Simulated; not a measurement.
# Li2S4Ni2, r2SCAN: a self-consistent calculation at fixed positions

Program: an electronic-structure code (development build), plane waves with its own PAW datasets. The cell is a known structure type with other elements put in, at an estimated volume. It was generated, and needn't be a real material.

## Input

Lengths are in Å, energies in eV and positions fractional. Keys for the starting density, mixing and convergence are left out.

```yaml
crystal:
  lattice:
    - [1.68074657, 0.97038125, 6.17954412]
    - [-1.68074657, 2.91114374, 0.0]
    - [5.0422397, -0.97038125, -6.17954412]
  atoms:
    - { symbol: Li, position: [0.0, 0.5, 0.5] }
    - { symbol: Li, position: [0.5, 0.5, 0.0] }
    - { symbol: S, position: [0.026, 0.737, 0.237] }
    - { symbol: S, position: [0.526, 0.737, 0.737] }
    - { symbol: S, position: [0.474, 0.263, 0.263] }
    - { symbol: S, position: [0.974, 0.263, 0.763] }
    - { symbol: Ni, position: [0.0, 0.0, 0.0] }
    - { symbol: Ni, position: [0.5, 0.0, 0.5] }
kpoints:
  mp_grid: { grid: [4, 6, 3], shift: [0.0, 0.0, 0.0] }
magnetization:
  spin_polarized: true
scf:
  occupations: { method: fermi_dirac }
hamiltonian:
  pseudopotentials: { kind: paw }
  xc: r2scan
basis:
  ecutwfc: 500
```

## Result

- Free energy: -15730.2330 eV per cell, -1966.2791 eV per atom (its zero depends on the PAW datasets)
- Energy extrapolated to zero smearing: -15730.1904 eV per cell
- Valence electrons: 66
- k-points at the start of the run: 28
- Spin: collinear
- Total spin moment of the cell: about 2.0 μB

Electrons near each atom are the smooth valence density's integral over a sphere (radii in Å: Li 1.40, S 1.32, Ni 1.38). The spheres may overlap, only waves up to 11 Å⁻¹ are summed, and the values aren't ionic charges. The spin moments are the program's own, from other spheres that don't overlap.

| Atom | Electrons | Spin moment, μB |
|---|---|---|
| Li 1 | 2.68 | 0.03 |
| Li 2 | 2.68 | 0.03 |
| S 3 | 5.41 | 0.01 |
| S 4 | 5.41 | 0.01 |
| S 5 | 5.41 | 0.01 |
| S 6 | 5.41 | 0.01 |
| Ni 7 | 17.80 | 0.90 |
| Ni 8 | 17.80 | 0.90 |

Long-wave Fourier components of the smooth valence density, as its integral over the cell times exp(-iG·r), in electrons:

| h k l | d, Å | Re | Im |
|---|---|---|---|
| 1 0 -1 | 6.179 | 33.1 | 0.00 |
| 2 0 -2 | 3.090 | 21.4 | 0.00 |
| 0 1 -2 | 2.876 | 22.2 | 0.00 |
| 0 1 0 | 2.876 | 22.2 | 0.00 |
| 1 0 1 | 2.876 | 22.2 | 0.00 |
| 1 -1 1 | 2.777 | 20.5 | 0.00 |
| 1 1 -1 | 2.777 | 20.5 | 0.00 |
| 0 0 2 | 2.777 | 20.5 | 0.00 |
| 1 1 -3 | 2.465 | 34.0 | 0.00 |
| 1 -1 -1 | 2.465 | 34.0 | 0.00 |
| 2 0 0 | 2.465 | 34.1 | 0.00 |
| 2 -1 0 | 2.290 | 17.8 | 0.00 |
| 2 1 -2 | 2.290 | 17.8 | 0.00 |
| 1 0 -3 | 2.290 | 17.8 | 0.00 |

This state isn't known to be the ground state.
